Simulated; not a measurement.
# AgAsSe2, PBE: a self-consistent calculation at fixed positions

Program: an electronic-structure code (development build), plane waves with its own PAW datasets. The cell is strained, with displaced atoms. It was generated, and needn't be a real material.

## Input

Lengths are in Å, energies in eV and positions fractional. Keys for the starting density, mixing and convergence are left out.

```yaml
crystal:
  lattice:
    - [3.802003, 0.000403, -0.016741]
    - [-1.900652, 3.257013, -0.022292]
    - [-1.929928, 1.024108, 6.651777]
  atoms:
    - { symbol: Ag, position: [0.525895, 0.43079, 0.506044] }
    - { symbol: As, position: [0.988541, 0.988518, 0.018802] }
    - { symbol: Se, position: [0.261986, 0.705141, 0.791791] }
    - { symbol: Se, position: [0.732353, 0.272586, 0.200003] }
kpoints:
  mp_grid: { grid: [6, 6, 3], shift: [0.0, 0.0, 0.0] }
magnetization:
  spin_polarized: false
scf:
  occupations: { method: fermi_dirac }
  lower_state_search: "off"
hamiltonian:
  pseudopotentials: { kind: paw }
  xc: pbe
basis:
  ecutwfc: 420
```

## Result

- Free energy: -23384.4161 eV per cell, -5846.1040 eV per atom (its zero depends on the PAW datasets)
- Energy extrapolated to zero smearing: -23384.4044 eV per cell
- Valence electrons: 66
- k-points at the start of the run: 56
- Spin: not polarised

Electrons near each atom are the smooth valence density's integral over a sphere (radii in Å: Ag 1.40, As 1.40, Se 1.40). The spheres may overlap, only waves up to 11 Å⁻¹ are summed, and the values aren't ionic charges.

| Atom | Electrons |
|---|---|
| Ag 1 | 17.89 |
| As 2 | 14.09 |
| Se 3 | 15.04 |
| Se 4 | 15.17 |

Long-wave Fourier components of the smooth valence density, as the integral over the cell of the density times exp(-iG·r), in electrons:

| h k l | d, Å | Re | Im |
|---|---|---|---|
| 0 0 1 | 6.653 | 4.45 | -0.68 |
| 0 0 2 | 3.326 | 4.43 | -4.48 |
| 1 -1 -1 | 3.239 | -0.52 | 8.24 |
| 1 0 0 | 3.231 | -4.81 | 2.86 |
| 0 1 0 | 3.224 | -6.40 | -5.18 |
| 1 0 -1 | 3.135 | 1.05 | 0.47 |
| 1 -1 0 | 3.121 | -0.28 | -6.22 |
| 0 1 1 | 3.079 | 0.05 | 2.42 |
| 0 1 -1 | 2.751 | 37.7 | 7.96 |
| 1 -1 -2 | 2.740 | 38.9 | -5.75 |
| 1 0 1 | 2.722 | 39.7 | -1.96 |
| 1 0 -2 | 2.557 | -11.6 | 3.97 |
| 1 -1 1 | 2.538 | -10.9 | 5.81 |
| 0 1 2 | 2.501 | -8.30 | -6.08 |

This state isn't known to be the ground state.
